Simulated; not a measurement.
# Y3Sn3, HSE06: a self-consistent calculation at fixed positions

Program: an electronic-structure code (development build), plane waves with its own PAW datasets. The cell is a known structure type with other elements put in, at an estimated volume. It was generated, and needn't be a real material.

## Input

Lengths are in Å, energies in eV and positions fractional. Keys for the starting density, mixing and convergence are left out.

```yaml
crystal:
  lattice:
    - [5.786005, 0.0, 0.0]
    - [0.0, 3.558897, 0.0]
    - [-2.168845, 0.0, 8.386305]
  atoms:
    - { symbol: "Y", position: [0.263, 0.5, 0.336] }
    - { symbol: "Y", position: [0.737, 0.5, 0.664] }
    - { symbol: Sn, position: [0.234, 0.0, 0.66] }
    - { symbol: Sn, position: [0.766, 0.0, 0.34] }
    - { symbol: "Y", position: [0.5, 0.5, 0.0] }
    - { symbol: Sn, position: [0.0, 0.0, 0.0] }
kpoints:
  mp_grid: { grid: [2, 3, 1], shift: [0, 0, 0] }
magnetization:
  spin_polarized: false
scf:
  occupations: { method: gaussian, width: 0.2843 }
hamiltonian:
  pseudopotentials: { kind: paw }
  xc: hse06
basis:
  ecutwfc: 420
```

## Result

The hybrid ran on the mesh above. Its free energy and density were then corrected to a 3×5×2 mesh, by adding the change that a PBE run showed between the two meshes.

- Free energy: -29641.8410 eV per cell, -4940.3068 eV per atom (its zero depends on the PAW datasets)
- Valence electrons: 75
- k-points at the start of the run: 4
- Spin: not polarised

Electrons near each atom are the smooth valence density's integral over a sphere (radii in Å: Y 1.40, Sn 1.40). The spheres may overlap, only waves up to 11 Å⁻¹ are summed, and the values aren't ionic charges.

| Atom | Electrons |
|---|---|
| Y 1 | 8.77 |
| Y 2 | 8.77 |
| Sn 3 | 12.23 |
| Sn 4 | 12.23 |
| Y 5 | 8.75 |
| Sn 6 | 12.20 |

Long-wave Fourier components of the smooth valence density, as its integral over the cell times exp(-iG·r), in electrons:

| h k l | d, Å | Re | Im |
|---|---|---|---|
| 0 0 1 | 8.386 | -1.23 | 0.00 |
| 1 0 0 | 5.602 | 4.18 | 0.00 |
| 1 0 -1 | 5.313 | -2.53 | 0.00 |
| 1 0 1 | 4.198 | 8.00 | 0.00 |
| 0 0 2 | 4.193 | 1.92 | 0.00 |
| 1 0 -2 | 3.851 | 8.99 | 0.00 |
| 0 1 0 | 3.559 | 9.67 | 0.00 |
| 0 1 1 | 3.276 | -0.48 | 0.00 |
| 0 1 -1 | 3.276 | -0.48 | 0.00 |
| 1 0 2 | 3.014 | -2.97 | 0.00 |
| 1 1 0 | 3.004 | 15.7 | 0.00 |
| 1 -1 0 | 3.004 | 15.7 | 0.00 |
| 1 1 -1 | 2.957 | -10.3 | 0.00 |
| 1 -1 -1 | 2.957 | -10.3 | 0.00 |

This state isn't known to be the ground state.
